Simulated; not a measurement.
# Ge4F8, r2SCAN: a self-consistent calculation at fixed positions

Program: an electronic-structure code (development build), plane waves with its own PAW datasets. The cell is strained, with displaced atoms. It was generated, and needn't be a real material.

## Input

Lengths are in Å, energies in eV and positions fractional. Keys for the starting density, mixing and convergence are left out.

```yaml
crystal:
  lattice:
    - [4.681705, -0.067954, -0.015812]
    - [-0.074863, 5.040555, -0.054684]
    - [-0.02807, -0.088122, 8.570109]
  atoms:
    - { symbol: Ge, position: [0.261213, 0.018566, 0.13068] }
    - { symbol: Ge, position: [0.266049, 0.994141, 0.623626] }
    - { symbol: Ge, position: [0.765875, 0.485232, 0.864658] }
    - { symbol: Ge, position: [0.780902, 0.527909, 0.372063] }
    - { symbol: F, position: [0.992613, 0.086458, 0.963714] }
    - { symbol: F, position: [0.514388, 0.914053, 0.489899] }
    - { symbol: F, position: [0.425945, 0.428931, 0.02284] }
    - { symbol: F, position: [0.02693, 0.573273, 0.511175] }
    - { symbol: F, position: [0.078036, 0.258582, 0.288387] }
    - { symbol: F, position: [0.441108, 0.737679, 0.783879] }
    - { symbol: F, position: [0.541538, 0.284298, 0.728238] }
    - { symbol: F, position: [0.930329, 0.752654, 0.224627] }
kpoints:
  mp_grid: { grid: [4, 4, 2], shift: [0.0, 0.5, 0.5] }
magnetization:
  spin_polarized: false
scf:
  occupations: { method: cold, width: 0.0172 }
  lower_state_search: "off"
hamiltonian:
  pseudopotentials: { kind: paw }
  xc: r2scan
basis:
  ecutwfc: 500
```

## Result

- Free energy: -23691.1667 eV per cell, -1974.2639 eV per atom (its zero depends on the PAW datasets)
- Energy extrapolated to zero smearing: -23691.1667 eV per cell
- Valence electrons: 112
- k-points at the start of the run: 16
- Spin: not polarised

Electrons near each atom are the smooth valence density's integral over a sphere (radii in Å: Ge 1.40, F 0.96). The spheres may overlap, only waves up to 11 Å⁻¹ are summed, and the values aren't ionic charges.

| Atom | Electrons |
|---|---|
| Ge 1 | 12.62 |
| Ge 2 | 13.30 |
| Ge 3 | 12.75 |
| Ge 4 | 13.82 |
| F 5 | 6.70 |
| F 6 | 6.82 |
| F 7 | 6.67 |
| F 8 | 6.85 |
| F 9 | 6.73 |
| F 10 | 6.72 |
| F 11 | 6.78 |
| F 12 | 6.76 |

Long-wave Fourier components of the smooth valence density, as its integral over the cell times exp(-iG·r), in electrons:

| h k l | d, Å | Re | Im |
|---|---|---|---|
| 0 0 1 | 8.569 | -1.04 | 0.65 |
| 0 1 0 | 5.038 | -2.63 | 0.20 |
| 1 0 0 | 4.680 | 1.20 | -4.26 |
| 0 1 -1 | 4.384 | -1.35 | -9.39 |
| 0 1 1 | 4.303 | 1.23 | -11.1 |
| 0 0 2 | 4.284 | -1.66 | 2.75 |
| 1 0 -1 | 4.120 | -0.02 | 18.3 |
| 1 0 1 | 4.095 | -1.37 | -21.4 |
| 1 -1 0 | 3.480 | 0.56 | -35.5 |
| 1 1 0 | 3.380 | -7.51 | -36.5 |
| 0 1 -2 | 3.299 | 2.47 | 35.0 |
| 1 -1 1 | 3.235 | 19.3 | -6.80 |
| 0 1 2 | 3.230 | 1.63 | -34.1 |
| 1 -1 -1 | 3.214 | 19.9 | 11.1 |

This state isn't known to be the ground state.
